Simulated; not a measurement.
# Re2C, PBE: a self-consistent calculation at fixed positions

Program: an electronic-structure code (development build), plane waves with its own PAW datasets. The cell is a crystal's, with a point defect. It was generated, and needn't be a real material.

## Input

Lengths are in Å, energies in eV and positions fractional. Keys for the starting density, mixing and convergence are left out.

```yaml
crystal:
  lattice:
    - [2.796013, -0.001212, -2.806249]
    - [-0.00502, 2.755308, -0.003809]
    - [2.713747, -0.008829, 2.723983]
  atoms:
    - { symbol: Re, position: [0.929423, 0.028934, 0.924767] }
    - { symbol: Re, position: [0.519098, 0.009505, 0.512175] }
    - { symbol: C, position: [0.989329, 0.54074, 0.471127] }
kpoints:
  mp_grid: { grid: [5, 6, 5], shift: [0.5, 0.0, 0.5] }
magnetization:
  spin_polarized: false
scf:
  occupations: { method: fermi_dirac }
  lower_state_search: "off"
hamiltonian:
  pseudopotentials: { kind: paw }
  xc: pbe
basis:
  ecutwfc: 420
```

## Result

- Free energy: -21982.9467 eV per cell, -7327.6489 eV per atom (its zero depends on the PAW datasets)
- Energy extrapolated to zero smearing: -21982.9046 eV per cell
- Valence electrons: 34
- k-points at the start of the run: 76
- Spin: not polarised

Electrons near each atom are the smooth valence density's integral over a sphere (radii in Å: Re 1.40, C 1.06). The spheres may overlap, only waves up to 11 Å⁻¹ are summed, and the values aren't ionic charges.

| Atom | Electrons |
|---|---|
| Re 1 | 13.99 |
| Re 2 | 13.92 |
| C 3 | 3.73 |

Long-wave Fourier components of the smooth valence density, as its integral over the cell times exp(-iG·r), in electrons:

| h k l | d, Å | Re | Im |
|---|---|---|---|
| 1 0 0 | 3.961 | 1.89 | 5.98 |
| 0 0 1 | 3.845 | -3.85 | 5.01 |
| 1 0 -1 | 2.764 | 12.8 | -0.31 |
| 0 1 0 | 2.755 | 12.7 | -1.25 |
| 1 0 1 | 2.754 | 9.69 | 3.92 |
| 1 -1 0 | 2.263 | -2.51 | 3.30 |
| 1 1 0 | 2.261 | -1.58 | 2.92 |
| 0 1 -1 | 2.244 | 0.14 | -4.24 |
| 0 1 1 | 2.235 | 1.28 | 2.36 |
| 2 0 0 | 1.981 | 8.24 | 2.43 |
| 1 1 -1 | 1.954 | 9.58 | -1.75 |
| 1 -1 1 | 1.951 | 7.18 | 3.77 |
| 1 -1 -1 | 1.949 | 9.67 | 0.88 |
| 1 1 1 | 1.944 | 8.41 | 1.78 |

This state isn't known to be the ground state.
